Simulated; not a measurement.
# Se4Cu2O10, PBEsol: a self-consistent calculation at fixed positions

Program: an electronic-structure code (development build), plane waves with its own PAW datasets. The cell is strained, with displaced atoms. It was generated, and needn't be a real material.

## Input

Lengths are in Å, energies in eV and positions fractional. Keys for the starting density, mixing and convergence are left out.

```yaml
crystal:
  lattice:
    - [0.101621, 4.823304, -0.105707]
    - [6.154609, -2.282413, 0.059457]
    - [2.985531, 0.223236, -7.393279]
  atoms:
    - { symbol: Se, position: [0.183098, 0.251006, 0.183113] }
    - { symbol: Se, position: [0.937226, 0.725418, 0.325225] }
    - { symbol: Se, position: [0.824141, 0.7138, 0.831702] }
    - { symbol: Se, position: [0.110826, 0.280256, 0.669388] }
    - { symbol: Cu, position: [0.494535, 0.030185, 0.503302] }
    - { symbol: Cu, position: [0.492761, 0.996624, 0.001528] }
    - { symbol: O, position: [0.878334, 0.98983, 0.25316] }
    - { symbol: O, position: [0.113267, 0.991989, 0.763892] }
    - { symbol: O, position: [0.372942, 0.251684, 0.339518] }
    - { symbol: O, position: [0.147693, 0.758576, 0.151116] }
    - { symbol: O, position: [0.589971, 0.734689, 0.663571] }
    - { symbol: O, position: [0.835837, 0.232393, 0.839835] }
    - { symbol: O, position: [0.404818, 0.259792, 0.016085] }
    - { symbol: O, position: [0.136794, 0.736675, 0.482809] }
    - { symbol: O, position: [0.595171, 0.730023, 0.979816] }
    - { symbol: O, position: [0.8743, 0.242443, 0.509266] }
kpoints:
  mp_grid: { grid: [4, 3, 3], shift: [0.5, 0.5, 0.0] }
magnetization:
  spin_polarized: false
scf:
  occupations: { method: fermi_dirac }
  lower_state_search: "off"
hamiltonian:
  pseudopotentials: { kind: paw }
  xc: pbesol
basis:
  ecutwfc: 420
```

## Result

- Free energy: -40466.6523 eV per cell, -2529.1658 eV per atom (its zero depends on the PAW datasets)
- Energy extrapolated to zero smearing: -40466.5786 eV per cell
- Valence electrons: 162
- k-points at the start of the run: 18
- Spin: not polarised

Electrons near each atom are the smooth valence density's integral over a sphere (radii in Å: Se 1.40, Cu 1.40, O 0.95). The spheres may overlap, only waves up to 11 Å⁻¹ are summed, and the values aren't ionic charges.

| Atom | Electrons |
|---|---|
| Se 1 | 17.35 |
| Se 2 | 17.33 |
| Se 3 | 16.47 |
| Se 4 | 16.10 |
| Cu 5 | 18.69 |
| Cu 6 | 19.10 |
| O 7 | 5.83 |
| O 8 | 5.79 |
| O 9 | 5.88 |
| O 10 | 5.90 |
| O 11 | 5.59 |
| O 12 | 5.73 |
| O 13 | 5.80 |
| O 14 | 5.77 |
| O 15 | 5.81 |
| O 16 | 5.66 |

Long-wave Fourier components of the smooth valence density, as its integral over the cell times exp(-iG·r), in electrons:

| h k l | d, Å | Re | Im |
|---|---|---|---|
| 0 0 1 | 7.391 | 0.11 | -0.52 |
| 0 1 0 | 5.755 | 36.4 | -2.55 |
| 0 1 1 | 5.681 | 0.49 | 2.40 |
| 1 0 0 | 4.479 | 3.65 | -5.44 |
| 1 -1 0 | 4.408 | 3.65 | -7.40 |
| 1 0 1 | 4.191 | -28.7 | -0.30 |
| 1 -1 -1 | 3.969 | 25.5 | -0.03 |
| 0 1 -1 | 3.892 | 1.90 | 7.36 |
| 0 1 2 | 3.824 | -0.39 | -3.11 |
| 0 0 2 | 3.696 | 5.59 | 1.59 |
| 1 -1 1 | 3.626 | -3.86 | -0.24 |
| 1 0 -1 | 3.550 | 2.83 | 5.18 |
| 1 1 1 | 3.192 | 19.4 | -5.28 |
| 1 0 2 | 3.152 | -78.4 | 4.77 |

This state isn't known to be the ground state.
